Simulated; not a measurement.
# Zn2Fe2Sb2, r2SCAN: a self-consistent calculation at fixed positions

Program: an electronic-structure code (development build), plane waves with its own PAW datasets. The cell is strained, with displaced atoms. It was generated, and needn't be a real material.

## Input

Lengths are in Å, energies in eV and positions fractional. Keys for the starting density, mixing and convergence are left out.

```yaml
crystal:
  lattice:
    - [-2.739825, 5.466386, 2.720298]
    - [2.728212, -0.012706, 2.734097]
    - [2.70066, 2.706187, 0.014846]
  atoms:
    - { symbol: Zn, position: [0.381292, 0.10269, 0.759324] }
    - { symbol: Zn, position: [0.870997, 0.669243, 0.707875] }
    - { symbol: Fe, position: [0.118937, 0.404424, 0.190775] }
    - { symbol: Fe, position: [0.615399, 0.894843, 0.240031] }
    - { symbol: Sb, position: [0.000992, 0.993214, 0.996639] }
    - { symbol: Sb, position: [0.494151, 0.502658, 0.008884] }
kpoints:
  mp_grid: { grid: [3, 6, 6], shift: [0.0, 0.0, 0.5] }
magnetization:
  spin_polarized: false
scf:
  occupations: { method: fermi_dirac }
  lower_state_search: "off"
hamiltonian:
  pseudopotentials: { kind: paw }
  xc: r2scan
basis:
  ecutwfc: 500
```

## Result

- Free energy: -28612.5347 eV per cell, -4768.7558 eV per atom (its zero depends on the PAW datasets)
- Energy extrapolated to zero smearing: -28612.4589 eV per cell
- Valence electrons: 86
- k-points at the start of the run: 54
- Spin: not polarised

Electrons near each atom are the smooth valence density's integral over a sphere (radii in Å: Zn 1.40, Fe 1.40, Sb 1.40). The spheres may overlap, only waves up to 11 Å⁻¹ are summed, and the values aren't ionic charges.

| Atom | Electrons |
|---|---|
| Zn 1 | 12.30 |
| Zn 2 | 12.24 |
| Fe 3 | 16.63 |
| Fe 4 | 16.57 |
| Sb 5 | 14.15 |
| Sb 6 | 14.15 |

Long-wave Fourier components of the smooth valence density, as its integral over the cell times exp(-iG·r), in electrons:

| h k l | d, Å | Re | Im |
|---|---|---|---|
| 1 0 0 | 6.299 | -0.71 | -0.30 |
| 0 1 0 | 3.292 | 2.34 | 3.60 |
| 0 1 1 | 3.275 | -2.61 | -0.39 |
| 1 0 1 | 3.267 | 0.85 | -4.05 |
| 1 -1 0 | 3.160 | 14.7 | 6.57 |
| 2 0 0 | 3.150 | 21.1 | -5.83 |
| 1 1 1 | 3.141 | 16.2 | 6.37 |
| 0 0 1 | 3.118 | 21.6 | -6.26 |
| 1 1 0 | 2.723 | -20.9 | 3.97 |
| 2 0 1 | 2.723 | -19.6 | -7.92 |
| 1 -1 -1 | 2.717 | -21.1 | 1.27 |
| 2 -1 0 | 2.513 | 2.64 | 2.04 |
| 2 1 1 | 2.500 | -1.55 | 1.79 |
| 1 0 -1 | 2.481 | 0.48 | -4.87 |

This state isn't known to be the ground state.
